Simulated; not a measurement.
# F6NaMnCs2, r2SCAN: a self-consistent calculation at fixed positions

Program: an electronic-structure code (development build), plane waves with its own PAW datasets. The cell matches entry 1535062 of the Crystallography Open Database, at 1.022 times its volume per atom.

## Input

Lengths are in Å, energies in eV and positions fractional. Keys for the starting density, mixing and convergence are left out.

```yaml
crystal:
  lattice:
    - [0.0, 4.41323192, 4.41323192]
    - [4.41323192, 0.0, 4.41323192]
    - [4.41323192, 4.41323192, 0.0]
  atoms:
    - { symbol: F, position: [0.785, 0.215, 0.215] }
    - { symbol: F, position: [0.215, 0.785, 0.215] }
    - { symbol: F, position: [0.215, 0.785, 0.785] }
    - { symbol: F, position: [0.785, 0.215, 0.785] }
    - { symbol: F, position: [0.215, 0.215, 0.785] }
    - { symbol: F, position: [0.785, 0.785, 0.215] }
    - { symbol: Na, position: [0.5, 0.5, 0.5] }
    - { symbol: Mn, position: [0.0, 0.0, 0.0] }
    - { symbol: Cs, position: [0.25, 0.25, 0.25] }
    - { symbol: Cs, position: [0.75, 0.75, 0.75] }
kpoints:
  mp_grid: { grid: [4, 4, 4], shift: [0.0, 0.0, 0.0] }
magnetization:
  spin_polarized: true
scf:
  occupations: { method: fermi_dirac }
hamiltonian:
  pseudopotentials: { kind: paw }
  xc: r2scan
basis:
  ecutwfc: 500
```

## Result

- Free energy: -21635.4220 eV per cell, -2163.5422 eV per atom (its zero depends on the PAW datasets)
- Energy extrapolated to zero smearing: -21635.3588 eV per cell
- Valence electrons: 84
- k-points at the start of the run: 8
- Spin: collinear
- Total spin moment of the cell: about 4.0 μB

Electrons near each atom are the smooth valence density's integral over a sphere (radii in Å: F 0.96, Na 1.40, Mn 1.40, Cs 1.40). The spheres may overlap, only waves up to 11 Å⁻¹ are summed, and the values aren't ionic charges. The spin moments are the program's own, from other spheres that don't overlap.

| Atom | Electrons | Spin moment, μB |
|---|---|---|
| F 1 | 6.75 | 0.03 |
| F 2 | 6.75 | 0.03 |
| F 3 | 6.75 | 0.03 |
| F 4 | 6.75 | 0.03 |
| F 5 | 6.75 | 0.03 |
| F 6 | 6.75 | 0.03 |
| Na 7 | 8.18 | 0.00 |
| Mn 8 | 15.45 | 3.30 |
| Cs 9 | 6.70 | 0.00 |
| Cs 10 | 6.70 | 0.00 |

Long-wave Fourier components of the smooth valence density, as its integral over the cell times exp(-iG·r), in electrons:

| h k l | d, Å | Re | Im |
|---|---|---|---|
| 0 0 1 | 5.096 | 13.5 | 0.00 |
| 0 1 0 | 5.096 | 13.5 | 0.00 |
| 1 0 0 | 5.096 | 13.5 | 0.00 |
| 1 1 1 | 5.096 | 13.5 | 0.00 |
| 0 1 1 | 4.413 | 23.1 | 0.00 |
| 1 0 1 | 4.413 | 23.1 | 0.00 |
| 1 1 0 | 4.413 | 23.1 | 0.00 |
| 0 1 -1 | 3.121 | 14.4 | 0.00 |
| 1 0 -1 | 3.121 | 14.4 | 0.00 |
| 1 1 2 | 3.121 | 14.4 | 0.00 |
| 1 2 1 | 3.121 | 14.4 | 0.00 |
| 1 -1 0 | 3.121 | 14.4 | 0.00 |
| 2 1 1 | 3.121 | 14.4 | 0.00 |
| 0 1 2 | 2.661 | 1.29 | 0.00 |

This state isn't known to be the ground state.
